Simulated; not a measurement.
# Br2S2F2, a composed functional: a self-consistent calculation at fixed positions

Program: an electronic-structure code (development build), plane waves with its own PAW datasets. The cell is a known structure type with other elements put in, then strained and with its atoms displaced. It was generated, and needn't be a real material.

## Input

Lengths are in Å, energies in eV and positions fractional. Keys for the starting density, mixing and convergence are left out.

```yaml
crystal:
  lattice:
    - [3.055323, 3.105257, -0.01839]
    - [2.939332, -2.991364, 0.036925]
    - [1.712303, 0.096851, -7.262962]
  atoms:
    - { symbol: Br, position: [0.279527, 0.290699, 0.795098] }
    - { symbol: Br, position: [0.688506, 0.719584, 0.20813] }
    - { symbol: S, position: [0.871192, 0.845245, 0.611315] }
    - { symbol: S, position: [0.144864, 0.158134, 0.364063] }
    - { symbol: F, position: [0.256973, 0.745725, 0.995397] }
    - { symbol: F, position: [0.759292, 0.249189, 0.996309] }
kpoints:
  mp_grid: { grid: [3, 3, 2], shift: [0, 0, 0] }
magnetization:
  spin_polarized: false
scf:
  occupations: { method: fermi_dirac }
hamiltonian:
  pseudopotentials: { kind: paw }
  xc:
    exchange: pbe
    correlation: pbe
    exx: { coeff: 0.231, omega: 0.208 }
basis:
  ecutwfc: 420
```

## Result

The hybrid ran on the mesh above. Its free energy and density were then corrected to a 4×4×3 mesh, by adding the change that a PBE run showed between the two meshes.

- Free energy: -8979.9418 eV per cell, -1496.6570 eV per atom (its zero depends on the PAW datasets)
- Valence electrons: 40
- k-points at the start of the run: 10
- Spin: not polarised

Electrons near each atom are the smooth valence density's integral over a sphere (radii in Å: Br 1.40, S 1.32, F 0.96). The spheres may overlap, only waves up to 11 Å⁻¹ are summed, and the values aren't ionic charges.

| Atom | Electrons |
|---|---|
| Br 1 | 5.58 |
| Br 2 | 5.60 |
| S 3 | 4.83 |
| S 4 | 4.83 |
| F 5 | 6.54 |
| F 6 | 6.55 |

Long-wave Fourier components of the smooth valence density, as its integral over the cell times exp(-iG·r), in electrons:

| h k l | d, Å | Re | Im |
|---|---|---|---|
| 0 0 1 | 7.267 | 9.53 | -0.25 |
| 1 0 0 | 4.286 | 2.63 | -0.49 |
| 0 1 0 | 4.147 | 2.11 | 0.02 |
| 1 0 1 | 4.019 | -0.07 | 0.45 |
| 0 1 1 | 3.856 | 0.08 | -0.73 |
| 0 0 2 | 3.634 | 5.91 | 0.78 |
| 1 0 -1 | 3.433 | -6.30 | -0.77 |
| 0 1 -1 | 3.392 | -5.68 | 0.06 |
| 1 0 2 | 3.054 | 7.94 | 0.64 |
| 1 -1 0 | 3.046 | -0.65 | 1.29 |
| 0 1 2 | 2.959 | 7.29 | 0.41 |
| 1 1 1 | 2.948 | 4.80 | -0.38 |
| 1 1 0 | 2.918 | 5.19 | -0.59 |
| 1 -1 1 | 2.828 | -11.8 | 0.45 |

This state isn't known to be the ground state.
